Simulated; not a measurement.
# CuO6NiBa2, BLYP: a self-consistent calculation at fixed positions

Program: an electronic-structure code (development build), plane waves with its own PAW datasets. The cell is a known structure type with other elements put in, at an estimated volume. It was generated, and needn't be a real material.

## Input

Lengths are in Å, energies in eV and positions fractional. Keys for the starting density, mixing and convergence are left out.

```yaml
crystal:
  lattice:
    - [0.0, 5.40209918, 0.0]
    - [5.40209918, 0.0, 0.0]
    - [2.70104959, 2.70104959, -4.17582032]
  atoms:
    - { symbol: Cu, position: [0.0, 0.0, 0.0] }
    - { symbol: O, position: [0.244, 0.263, 0.0] }
    - { symbol: O, position: [0.263, 0.756, 0.0] }
    - { symbol: O, position: [0.756, 0.737, 0.0] }
    - { symbol: O, position: [0.737, 0.244, 0.0] }
    - { symbol: Ni, position: [0.5, 0.5, 0.0] }
    - { symbol: O, position: [0.281, 0.281, 0.438] }
    - { symbol: O, position: [0.719, 0.719, 0.562] }
    - { symbol: Ba, position: [0.75, 0.25, 0.5] }
    - { symbol: Ba, position: [0.25, 0.75, 0.5] }
kpoints:
  mp_grid: { grid: [4, 4, 4], shift: [0.0, 0.0, 0.0] }
magnetization:
  spin_polarized: false
scf:
  occupations: { method: fermi_dirac }
  lower_state_search: "off"
hamiltonian:
  pseudopotentials: { kind: paw }
  xc: blyp
basis:
  ecutwfc: 420
```

## Result

- Free energy: -27834.1395 eV per cell, -2783.4140 eV per atom (its zero depends on the PAW datasets)
- Energy extrapolated to zero smearing: -27833.9444 eV per cell
- Valence electrons: 93
- k-points at the start of the run: 14
- Spin: not polarised

Electrons near each atom are the smooth valence density's integral over a sphere (radii in Å: Cu 1.40, O 0.95, Ni 1.38, Ba 1.40). The spheres may overlap, only waves up to 11 Å⁻¹ are summed, and the values aren't ionic charges.

| Atom | Electrons |
|---|---|
| Cu 1 | 19.05 |
| O 2 | 5.62 |
| O 3 | 5.62 |
| O 4 | 5.62 |
| O 5 | 5.62 |
| Ni 6 | 19.07 |
| O 7 | 5.62 |
| O 8 | 5.62 |
| Ba 9 | 7.42 |
| Ba 10 | 7.42 |

Long-wave Fourier components of the smooth valence density, as its integral over the cell times exp(-iG·r), in electrons:

| h k l | d, Å | Re | Im |
|---|---|---|---|
| 0 1 0 | 4.536 | -1.49 | 0.00 |
| 0 1 1 | 4.536 | -1.49 | 0.00 |
| 1 0 0 | 4.536 | -1.49 | 0.00 |
| 1 0 1 | 4.536 | -1.49 | 0.00 |
| 0 0 1 | 4.176 | 31.3 | 0.00 |
| 1 1 1 | 3.820 | 30.4 | 0.00 |
| 1 -1 0 | 3.820 | 30.4 | 0.00 |
| 1 1 0 | 2.818 | 25.0 | 0.00 |
| 1 1 2 | 2.818 | 25.0 | 0.00 |
| 1 -1 1 | 2.818 | 25.0 | 0.00 |
| 1 -1 -1 | 2.818 | 25.0 | 0.00 |
| 0 2 1 | 2.701 | 23.7 | 0.00 |
| 2 0 1 | 2.701 | 23.7 | 0.00 |
| 0 1 2 | 2.475 | 4.96 | 0.00 |

This state isn't known to be the ground state.
